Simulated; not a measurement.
# Fe4Ge3Er2, PBE: a self-consistent calculation at fixed positions

Program: an electronic-structure code (development build), plane waves with its own PAW datasets. The cell is a crystal's, with a point defect. It was generated, and needn't be a real material.

## Input

Lengths are in Å, energies in eV and positions fractional. Keys for the starting density, mixing and convergence are left out.

```yaml
crystal:
  lattice:
    - [0.00774, 7.894746, 0.009313]
    - [3.931059, 0.00387, -0.023348]
    - [1.998392, 1.969454, -5.255192]
  atoms:
    - { symbol: Fe, position: [0.375303, 0.239102, 0.483937] }
    - { symbol: Fe, position: [0.873941, 0.232011, 0.504783] }
    - { symbol: Fe, position: [0.129193, 0.753805, 0.491768] }
    - { symbol: Fe, position: [0.624611, 0.755793, 0.496793] }
    - { symbol: Ge, position: [0.683048, 0.370377, 0.247547] }
    - { symbol: Ge, position: [0.311082, 0.621326, 0.748064] }
    - { symbol: Ge, position: [0.821705, 0.631459, 0.752363] }
    - { symbol: Er, position: [0.005, 0.001315, 0.995678] }
    - { symbol: Er, position: [0.492176, 0.012701, 0.002177] }
kpoints:
  mp_grid: { grid: [3, 5, 4], shift: [0.0, 0.5, 0.0] }
magnetization:
  spin_polarized: false
scf:
  occupations: { method: fermi_dirac }
  lower_state_search: "off"
hamiltonian:
  pseudopotentials: { kind: paw }
  xc: pbe
basis:
  ecutwfc: 420
```

## Result

- Free energy: -54979.1630 eV per cell, -6108.7959 eV per atom (its zero depends on the PAW datasets)
- Energy extrapolated to zero smearing: -54978.3835 eV per cell
- Valence electrons: 150
- k-points at the start of the run: 31
- Spin: not polarised

Electrons near each atom are the smooth valence density's integral over a sphere (radii in Å: Fe 1.40, Ge 1.40, Er 1.40). The spheres may overlap, only waves up to 11 Å⁻¹ are summed, and the values aren't ionic charges.

| Atom | Electrons |
|---|---|
| Fe 1 | 15.72 |
| Fe 2 | 15.71 |
| Fe 3 | 15.52 |
| Fe 4 | 15.87 |
| Ge 5 | 13.42 |
| Ge 6 | 13.30 |
| Ge 7 | 13.37 |
| Er 8 | 19.96 |
| Er 9 | 19.98 |

Long-wave Fourier components of the smooth valence density, as its integral over the cell times exp(-iG·r), in electrons:

| h k l | d, Å | Re | Im |
|---|---|---|---|
| 1 0 0 | 7.395 | -4.91 | 9.67 |
| 0 0 1 | 5.246 | -19.2 | 10.4 |
| 1 0 1 | 5.229 | 10.2 | 6.58 |
| 1 0 -1 | 3.709 | -8.30 | -7.50 |
| 2 0 0 | 3.697 | 10.3 | 8.46 |
| 0 1 1 | 3.695 | 6.21 | -9.19 |
| 2 0 1 | 3.692 | 9.27 | -6.45 |
| 0 1 0 | 3.667 | 13.2 | 6.09 |
| 1 1 1 | 3.478 | -4.08 | -9.26 |
| 1 -1 0 | 3.461 | -3.90 | -11.3 |
| 1 -1 -1 | 3.156 | 10.8 | -6.94 |
| 1 1 0 | 3.133 | 9.37 | -1.76 |
| 1 0 2 | 2.800 | 5.32 | -9.48 |
| 2 1 1 | 2.788 | 11.8 | -3.17 |

This state isn't known to be the ground state.
